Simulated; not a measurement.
# Ge4Ni2Tb2, PBE: a self-consistent calculation at fixed positions

Program: an electronic-structure code (development build), plane waves with its own PAW datasets. The cell matches entry 1539635 of the Crystallography Open Database, at 1.032 times its volume per atom.

## Input

Lengths are in Å, energies in eV and positions fractional. Keys for the starting density, mixing and convergence are left out.

```yaml
crystal:
  lattice:
    - [2.08043766, 8.28487063, 0.0]
    - [2.08043766, -8.28487063, 0.0]
    - [0.0, 0.0, -4.08307363]
  atoms:
    - { symbol: Ge, position: [0.4508, 0.5492, 0.75] }
    - { symbol: Ge, position: [0.5492, 0.4508, 0.25] }
    - { symbol: Ge, position: [0.7482, 0.2518, 0.75] }
    - { symbol: Ge, position: [0.2518, 0.7482, 0.25] }
    - { symbol: Ni, position: [0.3167, 0.6833, 0.75], spin: 2.0 }
    - { symbol: Ni, position: [0.6833, 0.3167, 0.25], spin: -2.0 }
    - { symbol: Tb, position: [0.105, 0.895, 0.75], spin: 6.0 }
    - { symbol: Tb, position: [0.895, 0.105, 0.25], spin: -6.0 }
kpoints:
  mp_grid: { grid: [5, 5, 5], shift: [0.5, 0.5, 0.0] }
magnetization:
  spin_polarized: true
scf:
  occupations: { method: gaussian, width: 0.1159 }
hamiltonian:
  pseudopotentials: { kind: paw }
  xc: pbe
basis:
  ecutwfc: 420
```

## Result

- Free energy: -48752.1744 eV per cell, -6094.0218 eV per atom (its zero depends on the PAW datasets)
- Energy extrapolated to zero smearing: -48752.1451 eV per cell
- Valence electrons: 130
- k-points at the start of the run: 27
- Spin: collinear
- Total spin moment of the cell: about 0.0 μB

Electrons near each atom are the smooth valence density's integral over a sphere (radii in Å: Ge 1.40, Ni 1.38, Tb 1.40). The spheres may overlap, only waves up to 11 Å⁻¹ are summed, and the values aren't ionic charges. The spin moments are the program's own, from other spheres that don't overlap.

| Atom | Electrons | Spin moment, μB |
|---|---|---|
| Ge 1 | 13.15 | 0.00 |
| Ge 2 | 13.15 | 0.00 |
| Ge 3 | 13.26 | 0.00 |
| Ge 4 | 13.26 | 0.00 |
| Ni 5 | 18.15 | 0.01 |
| Ni 6 | 18.15 | -0.01 |
| Tb 7 | 16.84 | 5.85 |
| Tb 8 | 16.84 | -5.85 |

Long-wave Fourier components of the smooth valence density, as its integral over the cell times exp(-iG·r), in electrons:

| h k l | d, Å | Re | Im |
|---|---|---|---|
| 1 -1 0 | 8.285 | -19.3 | 0.00 |
| 2 -2 0 | 4.142 | 1.81 | 0.00 |
| 0 1 0 | 4.036 | -11.9 | 0.00 |
| 1 0 0 | 4.036 | -11.9 | 0.00 |
| 1 -1 1 | 3.662 | -8.51 | 0.00 |
| 1 -1 -1 | 3.662 | 8.51 | 0.00 |
| 1 -2 0 | 3.323 | 5.82 | 0.00 |
| 2 -1 0 | 3.323 | 5.82 | 0.00 |
| 2 -2 1 | 2.908 | 18.6 | 0.00 |
| 2 -2 -1 | 2.908 | -18.6 | 0.00 |
| 0 1 1 | 2.870 | -24.8 | 0.00 |
| 0 1 -1 | 2.870 | 24.8 | 0.00 |
| 1 0 1 | 2.870 | 24.8 | 0.00 |
| 1 0 -1 | 2.870 | -24.8 | 0.00 |

This state isn't known to be the ground state. An open f shell has many self-consistent states, and a run often ends in a higher one.
